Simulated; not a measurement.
# In2Sb2, a composed functional: a self-consistent calculation at fixed positions

Program: an electronic-structure code (development build), plane waves with its own PAW datasets. The cell is a crystal's, with a point defect. It was generated, and needn't be a real material.

## Input

Lengths are in Å, energies in eV and positions fractional. Keys for the starting density, mixing and convergence are left out.

```yaml
crystal:
  lattice:
    - [5.628361, -0.094129, -0.093394]
    - [-0.088279, 5.245975, -0.044129]
    - [-0.050082, -0.025232, 2.882202]
  atoms:
    - { symbol: In, position: [0.989191, 0.520276, 0.165014] }
    - { symbol: Sb, position: [0.508877, 0.032903, 0.805127] }
    - { symbol: In, position: [0.020823, 0.000379, 0.986488] }
    - { symbol: Sb, position: [0.493475, 0.471773, 0.004372] }
kpoints:
  mp_grid: { grid: [3, 4, 6], shift: [0.5, 0.5, 0.5] }
magnetization:
  spin_polarized: false
scf:
  occupations: { method: gaussian, width: 0.2604 }
  lower_state_search: "off"
hamiltonian:
  pseudopotentials: { kind: paw }
  xc: { exchange: { b88: 0.77, rpw86: 0.23 }, correlation: lda }
basis:
  ecutwfc: 420
```

## Result

- Free energy: -24494.1598 eV per cell, -6123.5400 eV per atom (its zero depends on the PAW datasets)
- Energy extrapolated to zero smearing: -24494.1293 eV per cell
- Valence electrons: 56
- k-points at the start of the run: 36
- Spin: not polarised

Electrons near each atom are the smooth valence density's integral over a sphere (radii in Å: In 1.40, Sb 1.40). The spheres may overlap, only waves up to 11 Å⁻¹ are summed, and the values aren't ionic charges.

| Atom | Electrons |
|---|---|
| In 1 | 11.79 |
| Sb 2 | 13.57 |
| In 3 | 11.78 |
| Sb 4 | 13.57 |

Long-wave Fourier components of the smooth valence density, as its integral over the cell times exp(-iG·r), in electrons:

| h k l | d, Å | Re | Im |
|---|---|---|---|
| 1 0 0 | 5.623 | -3.50 | -0.49 |
| 0 1 0 | 5.243 | 0.01 | -3.37 |
| 1 -1 0 | 3.902 | 0.11 | -6.02 |
| 1 1 0 | 3.772 | 0.04 | 4.33 |
| 0 0 1 | 2.881 | 22.6 | 2.23 |
| 2 0 0 | 2.812 | 30.8 | -1.13 |
| 0 2 0 | 2.622 | 27.8 | -2.14 |
| 1 0 -1 | 2.600 | -0.72 | 11.5 |
| 0 1 -1 | 2.544 | -4.00 | -14.8 |
| 1 0 1 | 2.529 | -0.62 | -12.7 |
| 2 -1 0 | 2.514 | 0.00 | -1.81 |
| 0 1 1 | 2.506 | 0.29 | 11.7 |
| 2 1 0 | 2.444 | -0.34 | -5.88 |
| 1 -2 0 | 2.408 | -2.02 | 0.84 |

This state isn't known to be the ground state.
